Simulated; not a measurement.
# Ag2Sn2Dy2, r2SCAN +U: a self-consistent calculation at fixed positions

Program: an electronic-structure code (development build), plane waves with its own PAW datasets. The cell matches entry 7209333 of the Crystallography Open Database, at 1.028 times its volume per atom.

## Input

Lengths are in Å, energies in eV and positions fractional. Keys for the starting density, mixing and convergence are left out.

```yaml
crystal:
  lattice:
    - [4.72557134, 0.0, 0.0]
    - [-2.36278567, 4.09246789, 0.0]
    - [0.0, 0.0, 7.41076146]
  atoms:
    - { symbol: Ag, position: [0.6667, 0.3333, 0.30797] }
    - { symbol: Ag, position: [0.3334, 0.6667, 0.80797] }
    - { symbol: Sn, position: [0.6667, 0.3333, 0.72] }
    - { symbol: Sn, position: [0.3334, 0.6667, 0.22] }
    - { symbol: Dy, position: [0.0, 0.0, 0.0], spin: 5.0 }
    - { symbol: Dy, position: [0.0, 0.0, 0.5], spin: -5.0 }
kpoints:
  mp_grid: { grid: [5, 5, 3], shift: [0.0, 0.0, 0.5] }
magnetization:
  spin_polarized: true
scf:
  occupations: { method: fermi_dirac }
hamiltonian:
  pseudopotentials: { kind: paw }
  xc: r2scan
  hubbard: { projectors: atomic, sites: [{ species: Dy, l: f, u_eff: 7.06 }] }
basis:
  ecutwfc: 500
```

## Result

- Free energy: -48524.6749 eV per cell, -8087.4458 eV per atom (its zero depends on the PAW datasets)
- Energy extrapolated to zero smearing: -48524.6596 eV per cell
- Valence electrons: 106
- k-points at the start of the run: 38
- Spin: collinear
- Total spin moment of the cell: about 0.0 μB

Electrons near each atom are the smooth valence density's integral over a sphere (radii in Å: Ag 1.40, Sn 1.40, Dy 1.40). The spheres may overlap, only waves up to 11 Å⁻¹ are summed, and the values aren't ionic charges. The spin moments are the program's own, from other spheres that don't overlap.

| Atom | Electrons | Spin moment, μB |
|---|---|---|
| Ag 1 | 18.19 | 0.00 |
| Ag 2 | 18.19 | 0.00 |
| Sn 3 | 12.39 | 0.00 |
| Sn 4 | 12.39 | 0.00 |
| Dy 5 | 17.64 | 5.12 |
| Dy 6 | 17.64 | -5.12 |

Long-wave Fourier components of the smooth valence density, as its integral over the cell times exp(-iG·r), in electrons:

| h k l | d, Å | Re | Im |
|---|---|---|---|
| 0 1 0 | 4.093 | 4.60 | 0.00 |
| 1 0 0 | 4.093 | 4.59 | 0.01 |
| 1 -1 0 | 4.093 | 4.59 | 0.01 |
| 0 0 2 | 3.705 | -11.0 | 12.1 |
| 0 1 1 | 3.583 | -6.90 | 11.8 |
| 0 1 -1 | 3.583 | 6.90 | 11.8 |
| 1 0 1 | 3.583 | 6.89 | -11.8 |
| 1 0 -1 | 3.583 | -6.90 | -11.8 |
| 1 -1 1 | 3.583 | -6.89 | 11.8 |
| 1 -1 -1 | 3.583 | 6.90 | 11.8 |
| 0 1 2 | 2.747 | 39.0 | -5.05 |
| 0 1 -2 | 2.747 | 39.0 | 5.05 |
| 1 0 2 | 2.747 | 39.0 | -5.05 |
| 1 0 -2 | 2.747 | 39.0 | 5.04 |

This state isn't known to be the ground state. An open f shell has many self-consistent states, and a run often ends in a higher one.
